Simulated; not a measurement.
# IRe5, a composed functional: a self-consistent calculation at fixed positions

Program: an electronic-structure code (development build), plane waves with its own PAW datasets. The cell is a known structure type with other elements put in, at an estimated volume. It was generated, and needn't be a real material.

## Input

Lengths are in Å, energies in eV and positions fractional. Keys for the starting density, mixing and convergence are left out.

```yaml
crystal:
  lattice:
    - [2.81744723, 4.87995802, 0.0]
    - [-2.81744723, 4.87995802, 0.0]
    - [0.0, 0.0, 4.45096193]
  atoms:
    - { symbol: I, position: [0.0, 0.0, 0.0] }
    - { symbol: Re, position: [0.5, 0.5, 0.5] }
    - { symbol: Re, position: [0.5, 0.0, 0.5] }
    - { symbol: Re, position: [0.0, 0.5, 0.5] }
    - { symbol: Re, position: [0.3333, 0.3334, 0.0] }
    - { symbol: Re, position: [0.6666, 0.6667, 0.0] }
kpoints:
  mp_grid: { grid: [4, 4, 4], shift: [0.0, 0.0, 0.0] }
magnetization:
  spin_polarized: false
scf:
  occupations: { method: fermi_dirac, width: 0.023 }
  lower_state_search: "off"
hamiltonian:
  pseudopotentials: { kind: paw }
  xc: { exchange: { rpw86: 0.86, slater: 0.14 }, correlation: pbe }
basis:
  ecutwfc: 420
```

## Result

- Free energy: -61937.1074 eV per cell, -10322.8512 eV per atom (its zero depends on the PAW datasets)
- Energy extrapolated to zero smearing: -61937.0950 eV per cell
- Valence electrons: 92
- k-points at the start of the run: 21
- Spin: not polarised

Electrons near each atom are the smooth valence density's integral over a sphere (radii in Å: I 1.40, Re 1.40). The spheres may overlap, only waves up to 11 Å⁻¹ are summed, and the values aren't ionic charges.

| Atom | Electrons |
|---|---|
| I 1 | 14.91 |
| Re 2 | 13.55 |
| Re 3 | 13.55 |
| Re 4 | 13.55 |
| Re 5 | 13.49 |
| Re 6 | 13.49 |

Long-wave Fourier components of the smooth valence density, as its integral over the cell times exp(-iG·r), in electrons:

| h k l | d, Å | Re | Im |
|---|---|---|---|
| 0 1 0 | 4.880 | -9.85 | 0.00 |
| 1 0 0 | 4.880 | -9.85 | 0.00 |
| 1 1 0 | 4.880 | -9.84 | 0.00 |
| 0 0 1 | 4.451 | 1.75 | 0.00 |
| 0 1 1 | 3.288 | 10.8 | 0.00 |
| 0 1 -1 | 3.288 | 10.8 | 0.00 |
| 1 0 1 | 3.288 | 10.8 | 0.00 |
| 1 0 -1 | 3.288 | 10.8 | 0.00 |
| 1 1 1 | 3.288 | 10.8 | 0.00 |
| 1 1 -1 | 3.288 | 10.8 | 0.00 |
| 1 -1 0 | 2.817 | 17.2 | 0.01 |
| 1 2 0 | 2.817 | 17.2 | 0.00 |
| 2 1 0 | 2.817 | 17.2 | 0.00 |
| 0 2 0 | 2.440 | 20.9 | 0.00 |

This state isn't known to be the ground state.
